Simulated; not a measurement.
# Tl3S3As, LDA: a self-consistent calculation at fixed positions

Program: an electronic-structure code (development build), plane waves with its own PAW datasets. The cell is a known structure type with other elements put in, at an estimated volume. It was generated, and needn't be a real material.

## Input

Lengths are in Å, energies in eV and positions fractional. Keys for the starting density, mixing and convergence are left out.

```yaml
crystal:
  lattice:
    - [4.864824, 2.808704, 2.331044]
    - [-4.864824, 2.808704, 2.331044]
    - [0.0, -5.617417, 2.331044]
  atoms:
    - { symbol: Tl, position: [0.2052, 0.2052, 0.5896] }
    - { symbol: Tl, position: [0.5896, 0.2052, 0.2052] }
    - { symbol: Tl, position: [0.2052, 0.5896, 0.2052] }
    - { symbol: S, position: [0.6532, 0.6532, 0.0376] }
    - { symbol: S, position: [0.0376, 0.6532, 0.6532] }
    - { symbol: S, position: [0.6532, 0.0376, 0.6532] }
    - { symbol: As, position: [0.745, 0.745, 0.745] }
kpoints:
  mp_grid: { grid: [4, 4, 4], shift: [0.5, 0.5, 0.5] }
magnetization:
  spin_polarized: false
scf:
  occupations: { method: gaussian, width: 0.0484 }
  lower_state_search: "off"
hamiltonian:
  pseudopotentials: { kind: paw }
  xc: lda
basis:
  ecutwfc: 420
```

## Result

- Free energy: -40822.1537 eV per cell, -5831.7362 eV per atom (its zero depends on the PAW datasets)
- Energy extrapolated to zero smearing: -40822.1519 eV per cell
- Valence electrons: 72
- k-points at the start of the run: 10
- Spin: not polarised

Electrons near each atom are the smooth valence density's integral over a sphere (radii in Å: Tl 1.40, S 1.32, As 1.40). The spheres may overlap, only waves up to 11 Å⁻¹ are summed, and the values aren't ionic charges.

| Atom | Electrons |
|---|---|
| Tl 1 | 11.16 |
| Tl 2 | 11.16 |
| Tl 3 | 11.16 |
| S 4 | 5.26 |
| S 5 | 5.26 |
| S 6 | 5.26 |
| As 7 | 14.42 |

Long-wave Fourier components of the smooth valence density, as its integral over the cell times exp(-iG·r), in electrons:

| h k l | d, Å | Re | Im |
|---|---|---|---|
| 0 1 0 | 5.381 | -4.24 | 5.11 |
| 1 0 0 | 5.381 | -4.24 | 5.11 |
| 0 0 1 | 5.381 | -4.24 | 5.11 |
| 0 1 -1 | 4.865 | 5.39 | 0.00 |
| 1 0 -1 | 4.865 | 5.39 | 0.00 |
| 1 -1 0 | 4.865 | 5.39 | 0.00 |
| 1 1 -1 | 3.609 | -4.61 | 22.2 |
| 1 -1 1 | 3.609 | -4.61 | 22.2 |
| 1 -1 -1 | 3.609 | -4.61 | -22.2 |
| 0 1 1 | 3.229 | -15.6 | 12.3 |
| 1 0 1 | 3.229 | -15.6 | 12.3 |
| 1 1 0 | 3.229 | -15.6 | 12.3 |
| 0 2 -1 | 2.898 | 7.03 | 8.76 |
| 1 -2 0 | 2.898 | 7.03 | -8.76 |

This state isn't known to be the ground state.
